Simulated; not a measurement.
# WAs2Se5K2, a composed functional: a self-consistent calculation at fixed positions

Program: an electronic-structure code (development build), plane waves with its own PAW datasets. The cell is a crystal's, with a point defect. It was generated, and needn't be a real material.

## Input

Lengths are in Å, energies in eV and positions fractional. Keys for the starting density, mixing and convergence are left out.

```yaml
crystal:
  lattice:
    - [3.47179, 6.073801, 0.065034]
    - [-3.437467, 6.053984, 0.122298]
    - [-0.061416, 0.115998, 7.288496]
  atoms:
    - { symbol: W, position: [0.020992, 0.975426, 0.019619] }
    - { symbol: As, position: [0.316643, 0.352839, 0.084439] }
    - { symbol: As, position: [0.683682, 0.629039, 0.934519] }
    - { symbol: Se, position: [0.15664, 0.199503, 0.238913] }
    - { symbol: Se, position: [0.228913, 0.686939, 0.21551] }
    - { symbol: Se, position: [0.822729, 0.81906, 0.773658] }
    - { symbol: Se, position: [0.316224, 0.886803, 0.769233] }
    - { symbol: Se, position: [0.814191, 0.312355, 0.762789] }
    - { symbol: K, position: [0.370839, 0.359234, 0.563196] }
    - { symbol: K, position: [0.64908, 0.667481, 0.373856] }
kpoints:
  mp_grid: { grid: [3, 3, 3], shift: [0.0, 0.0, 0.5] }
magnetization:
  spin_polarized: false
scf:
  occupations: { method: fermi_dirac, width: 0.0655 }
  lower_state_search: "off"
hamiltonian:
  pseudopotentials: { kind: paw }
  xc: { exchange: r2scan, correlation: pbe }
basis:
  ecutwfc: 500
```

## Result

- Free energy: -50598.3644 eV per cell, -5059.8364 eV per atom (its zero depends on the PAW datasets)
- Energy extrapolated to zero smearing: -50598.3295 eV per cell
- Valence electrons: 142
- k-points at the start of the run: 14
- Spin: not polarised

Electrons near each atom are the smooth valence density's integral over a sphere (radii in Å: W 1.40, As 1.40, Se 1.40, K 1.40). The spheres may overlap, only waves up to 11 Å⁻¹ are summed, and the values aren't ionic charges.

| Atom | Electrons |
|---|---|
| W 1 | 12.24 |
| As 2 | 14.23 |
| As 3 | 14.14 |
| Se 4 | 15.22 |
| Se 5 | 15.43 |
| Se 6 | 15.10 |
| Se 7 | 15.01 |
| Se 8 | 15.14 |
| K 9 | 7.83 |
| K 10 | 7.84 |

Long-wave Fourier components of the smooth valence density, as its integral over the cell times exp(-iG·r), in electrons:

| h k l | d, Å | Re | Im |
|---|---|---|---|
| 0 0 1 | 7.285 | 33.5 | 9.57 |
| 1 1 0 | 6.062 | 4.81 | -16.6 |
| 1 0 0 | 6.018 | 7.23 | -14.3 |
| 0 1 0 | 5.987 | -3.74 | 10.1 |
| 1 1 1 | 4.733 | 16.4 | 0.68 |
| 0 1 1 | 4.695 | -8.25 | 16.9 |
| 1 0 1 | 4.642 | -31.1 | -5.46 |
| 1 0 -1 | 4.638 | 50.6 | 0.63 |
| 1 1 -1 | 4.589 | -5.80 | -5.97 |
| 0 1 -1 | 4.558 | 14.1 | -5.73 |
| 0 0 2 | 3.643 | -33.1 | -0.38 |
| 2 1 0 | 3.497 | 23.4 | -7.39 |
| 1 2 0 | 3.479 | 6.45 | -0.93 |
| 1 -1 0 | 3.454 | 29.2 | -2.56 |

This state isn't known to be the ground state.
